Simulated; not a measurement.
# Ir4CuGe, a composed functional: a self-consistent calculation at fixed positions

Program: an electronic-structure code (development build), plane waves with its own PAW datasets. The cell is a stack of two films. It was generated, and needn't be a real material.

## Input

Lengths are in Å, energies in eV and positions fractional. Keys for the starting density, mixing and convergence are left out.

```yaml
crystal:
  lattice:
    - [2.809845, -0.015836, -0.003103]
    - [-0.673511, 3.656924, 0.001553]
    - [-0.009093, 0.001867, 8.255076]
  atoms:
    - { symbol: Ir, position: [0.578088, 0.28396, 0.070617] }
    - { symbol: Ir, position: [0.260563, 0.70738, 0.226319] }
    - { symbol: Ir, position: [0.010246, 0.123336, 0.378043] }
    - { symbol: Ir, position: [0.720075, 0.593136, 0.521063] }
    - { symbol: Cu, position: [0.412797, 0.994961, 0.702477] }
    - { symbol: Ge, position: [0.914191, 0.53444, 0.864784] }
kpoints:
  mp_grid: { grid: [6, 5, 2], shift: [0.5, 0.0, 0.5] }
magnetization:
  spin_polarized: false
scf:
  occupations: { method: cold, width: 0.0804 }
  lower_state_search: "off"
hamiltonian:
  pseudopotentials: { kind: paw }
  xc: { exchange: { rpw86: 0.7, rpbe: 0.3 }, correlation: pbe }
basis:
  ecutwfc: 420
```

## Result

- Free energy: -58929.5849 eV per cell, -9821.5975 eV per atom (its zero depends on the PAW datasets)
- Energy extrapolated to zero smearing: -58929.5848 eV per cell
- Valence electrons: 101
- k-points at the start of the run: 30
- Spin: not polarised

Electrons near each atom are the smooth valence density's integral over a sphere (radii in Å: Ir 1.40, Cu 1.40, Ge 1.40). The spheres may overlap, only waves up to 11 Å⁻¹ are summed, and the values aren't ionic charges.

| Atom | Electrons |
|---|---|
| Ir 1 | 16.65 |
| Ir 2 | 16.89 |
| Ir 3 | 16.94 |
| Ir 4 | 16.48 |
| Cu 5 | 18.82 |
| Ge 6 | 13.61 |

Long-wave Fourier components of the smooth valence density, as its integral over the cell times exp(-iG·r), in electrons:

| h k l | d, Å | Re | Im |
|---|---|---|---|
| 0 0 1 | 8.255 | -7.05 | -3.81 |
| 0 0 2 | 4.128 | -6.29 | -2.29 |
| 0 1 0 | 3.653 | -1.69 | 0.94 |
| 0 1 1 | 3.341 | -12.6 | -2.98 |
| 0 1 -1 | 3.340 | -7.85 | -11.6 |
| 1 0 0 | 2.760 | -5.33 | 1.07 |
| 0 0 3 | 2.752 | -0.70 | -7.49 |
| 0 1 2 | 2.736 | -14.7 | -16.0 |
| 0 1 -2 | 2.735 | -18.0 | -3.91 |
| 1 0 -1 | 2.620 | 1.79 | 7.30 |
| 1 0 1 | 2.616 | -7.88 | -8.08 |
| 1 -1 0 | 2.432 | -15.6 | -17.7 |
| 1 -1 -1 | 2.334 | -26.2 | 4.34 |
| 1 -1 1 | 2.331 | 0.93 | -16.7 |

This state isn't known to be the ground state.
